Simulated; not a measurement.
# Zr2S2Sn2, PBEsol: a self-consistent calculation at fixed positions

Program: an electronic-structure code (development build), plane waves with its own PAW datasets. The cell is a known structure type with other elements put in, then strained and with its atoms displaced. It was generated, and needn't be a real material.

## Input

Lengths are in Å, energies in eV and positions fractional. Keys for the starting density, mixing and convergence are left out.

```yaml
crystal:
  lattice:
    - [3.913847, -0.039486, -0.005943]
    - [-0.039486, 3.913735, -0.025694]
    - [-0.013144, -0.056822, 8.631446]
  atoms:
    - { symbol: Zr, position: [0.985726, 0.50297, 0.288034] }
    - { symbol: Zr, position: [0.498627, 0.004118, 0.721698] }
    - { symbol: S, position: [0.993722, 0.523412, 0.634371] }
    - { symbol: S, position: [0.510453, 0.021639, 0.394353] }
    - { symbol: Sn, position: [0.018151, 0.063454, 0.000761] }
    - { symbol: Sn, position: [0.489349, 0.504412, 0.000709] }
kpoints:
  mp_grid: { grid: [5, 5, 2], shift: [0.5, 0.5, 0.0] }
magnetization:
  spin_polarized: false
scf:
  occupations: { method: fermi_dirac }
  lower_state_search: "off"
hamiltonian:
  pseudopotentials: { kind: paw }
  xc: pbesol
basis:
  ecutwfc: 420
```

## Result

- Free energy: -21931.4541 eV per cell, -3655.2424 eV per atom (its zero depends on the PAW datasets)
- Energy extrapolated to zero smearing: -21931.4173 eV per cell
- Valence electrons: 64
- k-points at the start of the run: 26
- Spin: not polarised

Electrons near each atom are the smooth valence density's integral over a sphere (radii in Å: Zr 1.40, S 1.32, Sn 1.40). The spheres may overlap, only waves up to 11 Å⁻¹ are summed, and the values aren't ionic charges.

| Atom | Electrons |
|---|---|
| Zr 1 | 9.77 |
| Zr 2 | 9.82 |
| S 3 | 5.25 |
| S 4 | 5.24 |
| Sn 5 | 12.59 |
| Sn 6 | 12.58 |

Long-wave Fourier components of the smooth valence density, as its integral over the cell times exp(-iG·r), in electrons:

| h k l | d, Å | Re | Im |
|---|---|---|---|
| 0 0 1 | 8.631 | 13.5 | 0.73 |
| 0 0 2 | 4.315 | 6.57 | 0.62 |
| 1 0 0 | 3.913 | -0.09 | -0.77 |
| 0 1 0 | 3.913 | -0.75 | -3.59 |
| 0 1 -1 | 3.582 | -0.33 | -12.5 |
| 1 0 -1 | 3.568 | -0.75 | 6.97 |
| 1 0 1 | 3.560 | 0.66 | -11.1 |
| 0 1 1 | 3.546 | -1.11 | 5.75 |
| 0 1 -2 | 2.918 | -0.60 | -3.33 |
| 1 0 -2 | 2.904 | -0.29 | -1.40 |
| 1 0 2 | 2.894 | -0.93 | -2.21 |
| 0 1 2 | 2.880 | 0.52 | -2.60 |
| 0 0 3 | 2.877 | 24.8 | -1.61 |
| 1 -1 0 | 2.795 | -0.24 | 1.54 |

This state isn't known to be the ground state.
